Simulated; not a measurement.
# Se4Nb2Na2, r2SCAN: a self-consistent calculation at fixed positions

Program: an electronic-structure code (development build), plane waves with its own PAW datasets. The cell matches entry 1538426 of the Crystallography Open Database, at 0.998 times its volume per atom.

## Input

Lengths are in Å, energies in eV and positions fractional. Keys for the starting density, mixing and convergence are left out.

```yaml
crystal:
  lattice:
    - [1.737081, 3.008708, 0.0]
    - [-1.737081, 3.008708, 0.0]
    - [0.0, 0.0, 15.357873]
  atoms:
    - { symbol: Se, position: [0.3333, 0.3334, 0.141] }
    - { symbol: Se, position: [0.6666, 0.6667, 0.641] }
    - { symbol: Se, position: [0.3333, 0.3334, 0.359] }
    - { symbol: Se, position: [0.6667, 0.6667, 0.859] }
    - { symbol: Nb, position: [0.0, 0.0, 0.25] }
    - { symbol: Nb, position: [0.0, 0.0, 0.75] }
    - { symbol: Na, position: [0.0, 0.0, 0.0] }
    - { symbol: Na, position: [0.0, 0.0, 0.5] }
kpoints:
  mp_grid: { grid: [6, 6, 2], shift: [0.0, 0.0, 0.0] }
magnetization:
  spin_polarized: false
scf:
  occupations: { method: methfessel_paxton, width: 0.0913 }
  lower_state_search: "off"
hamiltonian:
  pseudopotentials: { kind: paw }
  xc: r2scan
basis:
  ecutwfc: 500
```

## Result

- Free energy: -34026.4158 eV per cell, -4253.3020 eV per atom (its zero depends on the PAW datasets)
- Energy extrapolated to zero smearing: -34026.4158 eV per cell
- Valence electrons: 108
- k-points at the start of the run: 26
- Spin: not polarised

Electrons near each atom are the smooth valence density's integral over a sphere (radii in Å: Se 1.40, Nb 1.40, Na 1.40). The spheres may overlap, only waves up to 11 Å⁻¹ are summed, and the values aren't ionic charges.

| Atom | Electrons |
|---|---|
| Se 1 | 15.27 |
| Se 2 | 15.27 |
| Se 3 | 15.27 |
| Se 4 | 15.27 |
| Nb 5 | 11.38 |
| Nb 6 | 11.38 |
| Na 7 | 8.26 |
| Na 8 | 8.26 |

Long-wave Fourier components of the smooth valence density, as the integral over the cell of the density times exp(-iG·r), in electrons:

| h k l | d, Å | Re | Im |
|---|---|---|---|
| 0 0 2 | 7.679 | -18.4 | 0.00 |
| 0 0 4 | 3.840 | -14.8 | 0.00 |
| 0 1 0 | 3.009 | 4.98 | 0.01 |
| 1 0 0 | 3.009 | 4.99 | 0.00 |
| 1 1 0 | 3.009 | 4.99 | 0.00 |
| 0 1 1 | 2.953 | -28.9 | 0.01 |
| 0 1 -1 | 2.953 | 28.9 | -0.01 |
| 1 1 1 | 2.953 | 28.9 | 0.00 |
| 1 1 -1 | 2.953 | -28.9 | 0.01 |
| 1 0 1 | 2.953 | -28.9 | 0.00 |
| 1 0 -1 | 2.953 | 28.9 | 0.01 |
| 0 1 2 | 2.801 | 4.67 | 0.00 |
| 0 1 -2 | 2.801 | 4.67 | 0.00 |
| 1 0 2 | 2.801 | 4.66 | 0.01 |

This state isn't known to be the ground state.
